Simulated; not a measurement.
# TeMgBi, PBE: a self-consistent calculation at fixed positions

Program: an electronic-structure code (development build), plane waves with its own PAW datasets. The cell is a known structure type with other elements put in, at an estimated volume. It was generated, and needn't be a real material.

## Input

Lengths are in Å, energies in eV and positions fractional. Keys for the starting density, mixing and convergence are left out.

```yaml
crystal:
  lattice:
    - [3.898599, 0.0, 0.0]
    - [-1.949299, 3.376289, 0.0]
    - [0.0, 0.0, 6.131367]
  atoms:
    - { symbol: Te, position: [0.6667, 0.3333, 0.4227] }
    - { symbol: Mg, position: [0.3333, 0.6667, 0.7214] }
    - { symbol: Bi, position: [0.0, 0.0, 0.0] }
kpoints:
  mp_grid: { grid: [5, 5, 3], shift: [0.0, 0.0, 0.0] }
magnetization:
  spin_polarized: false
scf:
  occupations: { method: fermi_dirac }
  lower_state_search: "off"
hamiltonian:
  pseudopotentials: { kind: paw }
  xc: pbe
basis:
  ecutwfc: 420
```

## Result

- Free energy: -21300.3436 eV per cell, -7100.1145 eV per atom (its zero depends on the PAW datasets)
- Energy extrapolated to zero smearing: -21300.3200 eV per cell
- Valence electrons: 41
- k-points at the start of the run: 24
- Spin: not polarised

Electrons near each atom are the smooth valence density's integral over a sphere (radii in Å: Te 1.40, Mg 1.40, Bi 1.40). The spheres may overlap, only waves up to 11 Å⁻¹ are summed, and the values aren't ionic charges.

| Atom | Electrons |
|---|---|
| Te 1 | 14.07 |
| Mg 2 | 9.07 |
| Bi 3 | 12.82 |

Long-wave Fourier components of the smooth valence density, as its integral over the cell times exp(-iG·r), in electrons:

| h k l | d, Å | Re | Im |
|---|---|---|---|
| 0 0 1 | 6.131 | -1.27 | 2.32 |
| 0 1 0 | 3.376 | -0.05 | -2.50 |
| 1 0 0 | 3.376 | -0.05 | 2.50 |
| 1 -1 0 | 3.376 | -0.06 | -2.50 |
| 0 0 2 | 3.066 | 6.83 | 5.44 |
| 0 1 1 | 2.958 | 2.73 | 4.71 |
| 0 1 -1 | 2.958 | 22.1 | 7.30 |
| 1 0 1 | 2.958 | 22.1 | -7.30 |
| 1 0 -1 | 2.958 | 2.73 | -4.71 |
| 1 -1 1 | 2.958 | 2.74 | 4.71 |
| 1 -1 -1 | 2.958 | 22.1 | 7.30 |
| 0 1 2 | 2.270 | 13.2 | -10.2 |
| 0 1 -2 | 2.270 | -0.52 | -6.62 |
| 1 0 2 | 2.270 | -0.52 | 6.62 |

This state isn't known to be the ground state.
